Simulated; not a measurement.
# CsHgF3, a composed functional: a self-consistent calculation at fixed positions

Program: an electronic-structure code (development build), plane waves with its own PAW datasets. The cell is strained, with displaced atoms. It was generated, and needn't be a real material.

## Input

Lengths are in Å, energies in eV and positions fractional. Keys for the starting density, mixing and convergence are left out.

```yaml
crystal:
  lattice:
    - [4.675069, -0.009919, -0.006334]
    - [-0.009919, 4.670548, 0.005602]
    - [-0.006334, 0.005602, 4.682022]
  atoms:
    - { symbol: Cs, position: [0.976916, 0.023011, 0.944366] }
    - { symbol: Hg, position: [0.521384, 0.529946, 0.522575] }
    - { symbol: F, position: [0.997542, 0.443161, 0.48276] }
    - { symbol: F, position: [0.458593, 0.967166, 0.488975] }
    - { symbol: F, position: [0.481262, 0.502074, 0.003404] }
kpoints:
  mp_grid: { grid: [2, 2, 2], shift: [0, 0, 0] }
magnetization:
  spin_polarized: false
scf:
  occupations: { method: fermi_dirac, width: 0.0578 }
hamiltonian:
  pseudopotentials: { kind: paw }
  xc: { exchange: pbe, correlation: pbe, exx: { coeff: 0.153 } }
basis:
  ecutwfc: 420
```

## Result

The hybrid ran on the mesh above. Its free energy and density were then corrected to a 4×4×4 mesh, by adding the change that a PBE run showed between the two meshes.

- Free energy: -21912.9579 eV per cell, -4382.5916 eV per atom (its zero depends on the PAW datasets)
- Valence electrons: 50
- k-points at the start of the run: 8
- Spin: not polarised

Electrons near each atom are the smooth valence density's integral over a sphere (radii in Å: Cs 1.40, Hg 1.40, F 0.96). The spheres may overlap, only waves up to 11 Å⁻¹ are summed, and the values aren't ionic charges.

| Atom | Electrons |
|---|---|
| Cs 1 | 6.69 |
| Hg 2 | 18.39 |
| F 3 | 6.67 |
| F 4 | 6.70 |
| F 5 | 6.67 |

Long-wave Fourier components of the smooth valence density, as the integral over the cell of the density times exp(-iG·r), in electrons:

| h k l | d, Å | Re | Im |
|---|---|---|---|
| 0 0 1 | 4.682 | -17.1 | 2.86 |
| 1 0 0 | 4.675 | -16.6 | 0.61 |
| 0 1 0 | 4.670 | -16.5 | 1.34 |
| 1 0 -1 | 3.313 | 11.1 | 0.21 |
| 1 -1 0 | 3.311 | 11.3 | 4.13 |
| 0 1 1 | 3.311 | 9.99 | -2.38 |
| 1 0 1 | 3.304 | 9.95 | -1.36 |
| 0 1 -1 | 3.303 | 10.6 | -1.71 |
| 1 1 0 | 3.297 | 11.4 | -8.36 |
| 1 -1 -1 | 2.708 | 6.16 | -3.92 |
| 1 -1 1 | 2.699 | 5.88 | 2.42 |
| 1 1 -1 | 2.696 | 5.92 | 5.27 |
| 1 1 1 | 2.696 | 6.23 | 11.4 |
| 0 0 2 | 2.341 | 24.3 | -0.40 |

This state isn't known to be the ground state.
